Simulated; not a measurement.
# Sr2MoFeO6, PBE +U: a self-consistent calculation at fixed positions

Program: an electronic-structure code (development build), plane waves with its own PAW datasets. The cell is a slab in vacuum. It was generated, and needn't be a real material.

## Input

Lengths are in Å, energies in eV and positions fractional. Keys for the starting density, mixing and convergence are left out.

```yaml
crystal:
  lattice:
    - [5.45386, 0.0, 0.0]
    - [-0.16695, -5.427435, 0.0]
    - [0.0, 0.0, 19.08128583]
  atoms:
    - { symbol: Sr, position: [0.122116, 0.366152, 0.55250741] }
    - { symbol: Sr, position: [0.595616, 0.886124, 0.54798714] }
    - { symbol: Mo, position: [0.62038, 0.378581, 0.45171823], spin: 2.0 }
    - { symbol: Fe, position: [0.116817, 0.88211, 0.44787667], spin: -4.0 }
    - { symbol: O, position: [0.598837, 0.380887, 0.55453736] }
    - { symbol: O, position: [0.099027, 0.870622, 0.54402983] }
    - { symbol: O, position: [0.35606, 0.619581, 0.44914637] }
    - { symbol: O, position: [0.364177, 0.126317, 0.45399283] }
    - { symbol: O, position: [0.85894, 0.14066, 0.44546264] }
    - { symbol: O, position: [0.858631, 0.620505, 0.45285466] }
kpoints:
  mp_grid: { grid: [4, 4, 1], shift: [0.0, 0.5, 0.0] }
magnetization:
  spin_polarized: true
scf:
  occupations: { method: fermi_dirac }
hamiltonian:
  pseudopotentials: { kind: paw }
  xc: pbe
  hubbard:
    projectors: all-electron-ortho-atomic
    sites: [{ species: Fe, l: d, u: 2.86, j: 0.56 }]
efield:
  axis: 3
  dipole_correction: true
basis:
  ecutwfc: 420
```

## Result

- Free energy: -19932.1673 eV per cell, -1993.2167 eV per atom (its zero depends on the PAW datasets)
- Energy extrapolated to zero smearing: -19932.0906 eV per cell
- Valence electrons: 86
- k-points at the start of the run: 8
- Spin: collinear
- Total spin moment of the cell: about -4.1 μB

Electrons near each atom are the smooth valence density's integral over a sphere (radii in Å: Sr 1.40, Mo 1.40, Fe 1.40, O 0.95). The spheres may overlap, only waves up to 11 Å⁻¹ are summed, and the values aren't ionic charges. The spin moments are the program's own, from other spheres that don't overlap.

| Atom | Electrons | Spin moment, μB |
|---|---|---|
| Sr 1 | 8.03 | 0.00 |
| Sr 2 | 8.04 | 0.00 |
| Mo 3 | 13.65 | 0.21 |
| Fe 4 | 16.26 | -3.46 |
| O 5 | 5.64 | 0.00 |
| O 6 | 5.64 | -0.17 |
| O 7 | 5.69 | -0.09 |
| O 8 | 5.76 | -0.10 |
| O 9 | 5.72 | -0.05 |
| O 10 | 5.76 | -0.05 |

Eigenvalues of the Hubbard occupation matrices (spin up; spin down):

- Fe 4 3d: 0.18 0.19 0.23 0.24 0.27; 0.97 0.98 0.99 0.99 0.99

Long-wave Fourier components of the smooth valence density, as the integral over the cell of the density times exp(-iG·r), in electrons:

| h k l | d, Å | Re | Im |
|---|---|---|---|
| 0 0 1 | 19.081 | -80.7 | -6.91 |
| 0 0 2 | 9.541 | 66.1 | 13.0 |
| 0 0 3 | 6.360 | -45.3 | -17.6 |
| 1 0 0 | 5.451 | 1.46 | -2.72 |
| 0 1 0 | 5.427 | 2.05 | 0.77 |
| 1 0 1 | 5.242 | -1.78 | 1.24 |
| 1 0 -1 | 5.242 | -0.93 | 3.96 |
| 0 1 1 | 5.220 | -1.03 | -1.88 |
| 0 1 -1 | 5.220 | -2.98 | 0.18 |
| 0 0 4 | 4.770 | 22.1 | 19.9 |
| 1 0 2 | 4.733 | 1.89 | 0.27 |
| 1 0 -2 | 4.733 | 0.22 | -4.74 |
| 0 1 2 | 4.718 | 0.08 | 2.89 |
| 0 1 -2 | 4.718 | 3.61 | -0.82 |

This state isn't known to be the ground state.
